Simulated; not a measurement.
# AlCl2, PBE: a self-consistent calculation at fixed positions

Program: an electronic-structure code (development build), plane waves with its own PAW datasets. The cell is a known structure type with other elements put in, at an estimated volume. It was generated, and needn't be a real material.

## Input

Lengths are in Å, energies in eV and positions fractional. Keys for the starting density, mixing and convergence are left out.

```yaml
crystal:
  lattice:
    - [1.812184, 3.138793, 0.0]
    - [-1.812184, 3.138793, 0.0]
    - [0.0, 0.0, 5.869462]
  atoms:
    - { symbol: Al, position: [0.0, 0.0, 0.0] }
    - { symbol: Cl, position: [0.3333, 0.3334, 0.25] }
    - { symbol: Cl, position: [0.6667, 0.6666, 0.75] }
kpoints:
  mp_grid: { grid: [6, 6, 3], shift: [0.0, 0.0, 0.5] }
magnetization:
  spin_polarized: false
scf:
  occupations: { method: fermi_dirac, width: 0.0291 }
  lower_state_search: "off"
hamiltonian:
  pseudopotentials: { kind: paw }
  xc: pbe
basis:
  ecutwfc: 420
```

## Result

- Free energy: -2698.7342 eV per cell, -899.5781 eV per atom (its zero depends on the PAW datasets)
- Energy extrapolated to zero smearing: -2698.7271 eV per cell
- Valence electrons: 17
- k-points at the start of the run: 34
- Spin: not polarised

Electrons near each atom are the smooth valence density's integral over a sphere (radii in Å: Al 1.40, Cl 1.28). The spheres may overlap, only waves up to 11 Å⁻¹ are summed, and the values aren't ionic charges.

| Atom | Electrons |
|---|---|
| Al 1 | 1.91 |
| Cl 2 | 6.21 |
| Cl 3 | 6.21 |

Long-wave Fourier components of the smooth valence density, as its integral over the cell times exp(-iG·r), in electrons:

| h k l | d, Å | Re | Im |
|---|---|---|---|
| 0 0 1 | 5.870 | 1.82 | 0.00 |
| 0 1 0 | 3.139 | -3.18 | 0.00 |
| 1 0 0 | 3.139 | -3.18 | 0.00 |
| 1 1 0 | 3.139 | -3.18 | 0.00 |
| 0 0 2 | 2.935 | -6.31 | 0.00 |
| 0 1 1 | 2.768 | -5.06 | 0.00 |
| 0 1 -1 | 2.768 | 5.63 | 0.00 |
| 1 0 1 | 2.768 | -5.07 | 0.00 |
| 1 0 -1 | 2.768 | 5.63 | 0.00 |
| 1 1 1 | 2.768 | 5.63 | 0.00 |
| 1 1 -1 | 2.768 | -5.07 | 0.00 |
| 0 1 2 | 2.144 | 1.61 | 0.00 |
| 0 1 -2 | 2.144 | 1.83 | 0.00 |
| 1 0 2 | 2.144 | 1.61 | 0.00 |

This state isn't known to be the ground state.
